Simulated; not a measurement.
# F6FeNb, PBE: a self-consistent calculation at fixed positions

Program: an electronic-structure code (development build), plane waves with its own PAW datasets. The cell matches entry 1000243 of the Crystallography Open Database, at 0.971 times its volume per atom.

## Input

Lengths are in Å, energies in eV and positions fractional. Keys for the starting density, mixing and convergence are left out.

```yaml
crystal:
  lattice:
    - [5.367858, 0.0, 0.0]
    - [-2.683929, 4.648707, 0.0]
    - [-2.683929, 1.549569, 4.645459]
  atoms:
    - { symbol: F, position: [0.3454, 0.2543, 0.2598] }
    - { symbol: F, position: [0.7457, 0.8313, 0.2598] }
    - { symbol: F, position: [0.1687, 0.6546, 0.2598] }
    - { symbol: F, position: [0.6546, 0.7457, 0.7402] }
    - { symbol: F, position: [0.2543, 0.1687, 0.7402] }
    - { symbol: F, position: [0.8313, 0.3454, 0.7402] }
    - { symbol: Fe, position: [0.0, 0.0, 0.0] }
    - { symbol: Nb, position: [0.5, 0.5, 0.5] }
kpoints:
  mp_grid: { grid: [4, 4, 4], shift: [0.0, 0.0, 0.0] }
magnetization:
  spin_polarized: false
scf:
  occupations: { method: fermi_dirac }
  lower_state_search: "off"
hamiltonian:
  pseudopotentials: { kind: paw }
  xc: pbe
basis:
  ecutwfc: 420
```

## Result

- Free energy: -13885.5024 eV per cell, -1735.6878 eV per atom (its zero depends on the PAW datasets)
- Energy extrapolated to zero smearing: -13885.4048 eV per cell
- Valence electrons: 71
- k-points at the start of the run: 14
- Spin: not polarised

Electrons near each atom are the smooth valence density's integral over a sphere (radii in Å: F 0.96, Fe 1.40, Nb 1.40). The spheres may overlap, only waves up to 11 Å⁻¹ are summed, and the values aren't ionic charges.

| Atom | Electrons |
|---|---|
| F 1 | 6.74 |
| F 2 | 6.74 |
| F 3 | 6.74 |
| F 4 | 6.74 |
| F 5 | 6.74 |
| F 6 | 6.74 |
| Fe 7 | 15.62 |
| Nb 8 | 12.11 |

Long-wave Fourier components of the smooth valence density, as its integral over the cell times exp(-iG·r), in electrons:

| h k l | d, Å | Re | Im |
|---|---|---|---|
| 0 0 1 | 4.646 | 1.92 | 0.00 |
| 1 0 0 | 4.410 | 3.05 | 0.00 |
| 1 -1 -1 | 4.410 | 3.05 | 0.00 |
| 0 1 0 | 4.410 | 3.05 | 0.00 |
| 0 1 1 | 3.867 | 29.4 | 0.00 |
| 1 0 -1 | 3.867 | 29.4 | 0.00 |
| 1 -1 0 | 3.867 | 29.4 | 0.00 |
| 0 1 -1 | 2.788 | 9.83 | 0.00 |
| 1 0 1 | 2.788 | 9.83 | 0.00 |
| 1 -1 -2 | 2.788 | 9.83 | 0.00 |
| 1 1 0 | 2.684 | 3.76 | 0.00 |
| 1 -2 -1 | 2.684 | 3.76 | 0.00 |
| 2 -1 -1 | 2.684 | 3.76 | 0.00 |
| 0 1 2 | 2.390 | 4.98 | 0.00 |

This state isn't known to be the ground state.
